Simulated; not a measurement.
# SrN2, r2SCAN: a self-consistent calculation at fixed positions

Program: an electronic-structure code (development build), plane waves with its own PAW datasets. The cell matches entry 1534678 of the Crystallography Open Database, at 0.962 times its volume per atom.

## Input

Lengths are in Å, energies in eV and positions fractional. Keys for the starting density, mixing and convergence are left out.

```yaml
crystal:
  lattice:
    - [-1.88148575, 1.88148575, 3.10097914]
    - [1.88148575, -1.88148575, 3.10097914]
    - [1.88148575, 1.88148575, -3.10097914]
  atoms:
    - { symbol: Sr, position: [0.0, 0.0, 0.0] }
    - { symbol: "N", position: [0.4024, 0.4024, 0.0] }
    - { symbol: "N", position: [0.5976, 0.5976, 0.0] }
kpoints:
  mp_grid: { grid: [6, 6, 7], shift: [0.5, 0.5, 0.5] }
magnetization:
  spin_polarized: false
scf:
  occupations: { method: fermi_dirac }
  lower_state_search: "off"
hamiltonian:
  pseudopotentials: { kind: paw }
  xc: r2scan
basis:
  ecutwfc: 500
```

## Result

- Free energy: -4326.5518 eV per cell, -1442.1839 eV per atom (its zero depends on the PAW datasets)
- Energy extrapolated to zero smearing: -4326.5278 eV per cell
- Valence electrons: 20
- k-points at the start of the run: 75
- Spin: not polarised

Electrons near each atom are the smooth valence density's integral over a sphere (radii in Å: Sr 1.40, N 1.02). The spheres may overlap, only waves up to 11 Å⁻¹ are summed, and the values aren't ionic charges.

| Atom | Electrons |
|---|---|
| Sr 1 | 8.16 |
| N 2 | 5.46 |
| N 3 | 5.46 |

Long-wave Fourier components of the smooth valence density, as its integral over the cell times exp(-iG·r), in electrons:

| h k l | d, Å | Re | Im |
|---|---|---|---|
| 0 1 0 | 3.217 | -0.68 | 0.00 |
| 0 1 -1 | 3.217 | -0.68 | 0.00 |
| 1 0 0 | 3.217 | -0.68 | 0.00 |
| 1 0 -1 | 3.217 | -0.68 | 0.00 |
| 1 1 -1 | 3.101 | 6.73 | 0.00 |
| 0 0 1 | 2.661 | 10.1 | 0.00 |
| 1 -1 0 | 2.661 | 10.0 | 0.00 |
| 0 2 -1 | 2.019 | 3.69 | 0.00 |
| 1 1 0 | 2.019 | 3.69 | 0.00 |
| 1 1 -2 | 2.019 | 3.69 | 0.00 |
| 2 0 -1 | 2.019 | 3.69 | 0.00 |
| 1 -1 1 | 1.881 | 5.51 | 0.00 |
| 1 -1 -1 | 1.881 | 5.51 | 0.00 |
| 1 2 -2 | 1.812 | 2.80 | 0.00 |

This state isn't known to be the ground state.
